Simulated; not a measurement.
# Na3SO4F, a composed functional: a self-consistent calculation at fixed positions

Program: an electronic-structure code (development build), plane waves with its own PAW datasets. The cell is strained, with displaced atoms. It was generated, and needn't be a real material.

## Input

Lengths are in Å, energies in eV and positions fractional. Keys for the starting density, mixing and convergence are left out.

```yaml
crystal:
  lattice:
    - [5.010236, 0.000677, 0.000209]
    - [-0.156702, 5.012575, 0.014653]
    - [-0.157192, -0.14793, 5.007533]
  atoms:
    - { symbol: Na, position: [0.498265, 0.50059, 0.002794] }
    - { symbol: Na, position: [0.044104, 0.519817, 0.503735] }
    - { symbol: Na, position: [0.497217, 0.011483, 0.529493] }
    - { symbol: S, position: [0.498477, 0.47708, 0.469719] }
    - { symbol: O, position: [0.314819, 0.348194, 0.299721] }
    - { symbol: O, position: [0.659146, 0.709281, 0.362742] }
    - { symbol: O, position: [0.320645, 0.650009, 0.703469] }
    - { symbol: O, position: [0.661678, 0.34614, 0.659454] }
    - { symbol: F, position: [0.991364, 0.990704, 0.020057] }
kpoints:
  mp_grid: { grid: [4, 4, 4], shift: [0.0, 0.5, 0.0] }
magnetization:
  spin_polarized: false
scf:
  occupations: { method: fermi_dirac }
  lower_state_search: "off"
hamiltonian:
  pseudopotentials: { kind: paw }
  xc:
    exchange: { pbe: { weight: 1.0, kappa: 1.062, mu: 0.2662 } }
    correlation: pbe
basis:
  ecutwfc: 420
```

## Result

- Free energy: -8491.9155 eV per cell, -943.5462 eV per atom (its zero depends on the PAW datasets)
- Energy extrapolated to zero smearing: -8491.9155 eV per cell
- Valence electrons: 64
- k-points at the start of the run: 32
- Spin: not polarised

Electrons near each atom are the smooth valence density's integral over a sphere (radii in Å: Na 1.40, S 1.32, O 0.95, F 0.96). The spheres may overlap, only waves up to 11 Å⁻¹ are summed, and the values aren't ionic charges.

| Atom | Electrons |
|---|---|
| Na 1 | 9.30 |
| Na 2 | 9.48 |
| Na 3 | 9.13 |
| S 4 | 10.29 |
| O 5 | 6.16 |
| O 6 | 5.95 |
| O 7 | 5.84 |
| O 8 | 6.10 |
| F 9 | 6.63 |

Long-wave Fourier components of the smooth valence density, as its integral over the cell times exp(-iG·r), in electrons:

| h k l | d, Å | Re | Im |
|---|---|---|---|
| 0 1 0 | 5.011 | -15.9 | 1.24 |
| 0 0 1 | 5.008 | -14.7 | 0.55 |
| 1 0 0 | 5.005 | -15.8 | -2.79 |
| 1 -1 0 | 3.599 | 7.29 | 2.66 |
| 1 0 -1 | 3.599 | 6.67 | 1.69 |
| 0 1 -1 | 3.590 | 6.66 | 0.05 |
| 0 1 1 | 3.496 | 5.31 | -0.98 |
| 1 1 0 | 3.486 | 6.35 | 5.55 |
| 1 0 1 | 3.485 | 6.06 | -1.53 |
| 1 -1 -1 | 2.928 | 18.9 | 13.4 |
| 1 1 -1 | 2.918 | 20.9 | -11.7 |
| 1 -1 1 | 2.917 | 22.0 | -13.7 |
| 1 1 1 | 2.808 | 21.6 | 7.87 |
| 0 2 0 | 2.505 | 17.4 | 0.27 |

This state isn't known to be the ground state.
